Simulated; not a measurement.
# Ag5Ba2LaS6, r2SCAN: a self-consistent calculation at fixed positions

Program: an electronic-structure code (development build), plane waves with its own PAW datasets. The cell is strained, with displaced atoms. It was generated, and needn't be a real material.

## Input

Lengths are in Å, energies in eV and positions fractional. Keys for the starting density, mixing and convergence are left out.

```yaml
crystal:
  lattice:
    - [0.035537, 4.17144, -0.010805]
    - [7.073428, -2.02728, -0.064089]
    - [1.070359, 0.036448, -11.285525]
  atoms:
    - { symbol: Ag, position: [0.014337, 0.058103, 0.753957] }
    - { symbol: Ag, position: [0.970285, 0.952714, 0.247084] }
    - { symbol: Ag, position: [0.983417, 0.012742, 0.994838] }
    - { symbol: Ba, position: [0.241238, 0.520863, 0.303417] }
    - { symbol: Ba, position: [0.787832, 0.459473, 0.705047] }
    - { symbol: La, position: [0.500385, 0.004911, 0.488376] }
    - { symbol: S, position: [0.170908, 0.346944, 0.897946] }
    - { symbol: S, position: [0.839664, 0.674879, 0.093601] }
    - { symbol: S, position: [0.114898, 0.272689, 0.544617] }
    - { symbol: S, position: [0.870997, 0.732621, 0.44019] }
    - { symbol: Ag, position: [0.364402, 0.686018, 0.980064] }
    - { symbol: Ag, position: [0.700375, 0.288967, 0.052939] }
    - { symbol: S, position: [0.41834, 0.815496, 0.743436] }
    - { symbol: S, position: [0.597484, 0.168345, 0.262864] }
kpoints:
  mp_grid: { grid: [5, 3, 2], shift: [0.5, 0.0, 0.0] }
magnetization:
  spin_polarized: false
scf:
  occupations: { method: fermi_dirac, width: 0.0218 }
  lower_state_search: "off"
hamiltonian:
  pseudopotentials: { kind: paw }
  xc: r2scan
basis:
  ecutwfc: 500
```

## Result

- Free energy: -61664.7485 eV per cell, -4404.6249 eV per atom (its zero depends on the PAW datasets)
- Energy extrapolated to zero smearing: -61664.7485 eV per cell
- Valence electrons: 162
- k-points at the start of the run: 16
- Spin: not polarised

Electrons near each atom are the smooth valence density's integral over a sphere (radii in Å: Ag 1.40, Ba 1.40, La 1.40, S 1.32). The spheres may overlap, only waves up to 11 Å⁻¹ are summed, and the values aren't ionic charges.

| Atom | Electrons |
|---|---|
| Ag 1 | 18.01 |
| Ag 2 | 18.07 |
| Ag 3 | 18.07 |
| Ba 4 | 7.36 |
| Ba 5 | 7.38 |
| La 6 | 8.16 |
| S 7 | 5.38 |
| S 8 | 5.43 |
| S 9 | 5.42 |
| S 10 | 5.42 |
| Ag 11 | 18.10 |
| Ag 12 | 18.04 |
| S 13 | 5.27 |
| S 14 | 5.45 |

Long-wave Fourier components of the smooth valence density, as the integral over the cell of the density times exp(-iG·r), in electrons:

| h k l | d, Å | Re | Im |
|---|---|---|---|
| 0 0 1 | 11.274 | 37.0 | -3.90 |
| 0 1 0 | 7.052 | 30.7 | -3.92 |
| 0 1 1 | 6.280 | 5.67 | -1.06 |
| 0 1 -1 | 5.717 | -5.22 | 0.39 |
| 0 0 2 | 5.637 | 10.3 | -1.82 |
| 0 1 2 | 4.646 | -24.2 | 4.03 |
| 0 1 -2 | 4.196 | -2.55 | -0.17 |
| 1 0 0 | 4.018 | 28.6 | 6.30 |
| 1 -1 0 | 3.982 | 17.1 | 12.2 |
| 1 0 1 | 3.826 | 14.8 | 5.56 |
| 1 -1 -1 | 3.784 | 13.0 | 5.66 |
| 0 0 3 | 3.758 | 31.5 | -8.14 |
| 1 0 -1 | 3.744 | -5.22 | 1.99 |
| 1 -1 1 | 3.726 | -8.17 | 10.1 |

This state isn't known to be the ground state.
